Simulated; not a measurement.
# Br, PBE: a self-consistent calculation at fixed positions

Program: an electronic-structure code (development build), plane waves with its own PAW datasets. The system is an isolated atom, molecule or cluster in a periodic box.

## Input

Lengths are in Å, energies in eV and positions fractional. Keys for the starting density, mixing and convergence are left out.

```yaml
crystal:
  lattice:
    - [5.390042, 0.0, 0.0]
    - [0.0, 5.391811, 0.0]
    - [0.0, 0.0, 7.516071]
  atoms:
    - { symbol: Br, position: [0.672829, 0.122929, 0.103216] }
kpoints:
  mp_grid: { grid: [1, 1, 1], shift: [0.0, 0.0, 0.0] }
magnetization:
  spin_polarized: false
scf:
  occupations: { method: fermi_dirac }
  lower_state_search: "off"
hamiltonian:
  pseudopotentials: { kind: paw }
  xc: pbe
basis:
  ecutwfc: 420
```

## Result

- Free energy: -2781.6486 eV per cell, -2781.6486 eV per atom (its zero depends on the PAW datasets)
- Energy extrapolated to zero smearing: -2781.5139 eV per cell
- Valence electrons: 7
- k-points at the start of the run: 1
- Spin: not polarised

Electrons near each atom are the smooth valence density's integral over a sphere (radii in Å: Br 1.40). The spheres may overlap, only waves up to 11 Å⁻¹ are summed, and the values aren't ionic charges.

| Atom | Electrons |
|---|---|
| Br 1 | 5.73 |

Long-wave Fourier components of the smooth valence density, as its integral over the cell times exp(-iG·r), in electrons:

| h k l | d, Å | Re | Im |
|---|---|---|---|
| 0 0 1 | 7.516 | 4.79 | -3.63 |
| 0 1 0 | 5.392 | 3.77 | -3.67 |
| 1 0 0 | 5.390 | -2.45 | 4.65 |
| 0 1 1 | 4.381 | 0.68 | -4.48 |
| 0 1 -1 | 4.381 | 4.50 | -0.56 |
| 1 0 1 | 4.380 | 0.74 | 4.48 |
| 1 0 -1 | 4.380 | -4.11 | 1.92 |
| 1 1 0 | 3.812 | 1.13 | 3.81 |
| 1 -1 0 | 3.812 | -3.78 | 1.23 |
| 0 0 2 | 3.758 | 1.04 | -3.70 |
| 1 1 1 | 3.400 | 2.76 | 2.03 |
| 1 1 -1 | 3.400 | -1.21 | 3.21 |
| 1 -1 1 | 3.400 | -1.96 | 2.81 |
| 1 -1 -1 | 3.400 | -3.24 | -1.13 |

This state isn't known to be the ground state.
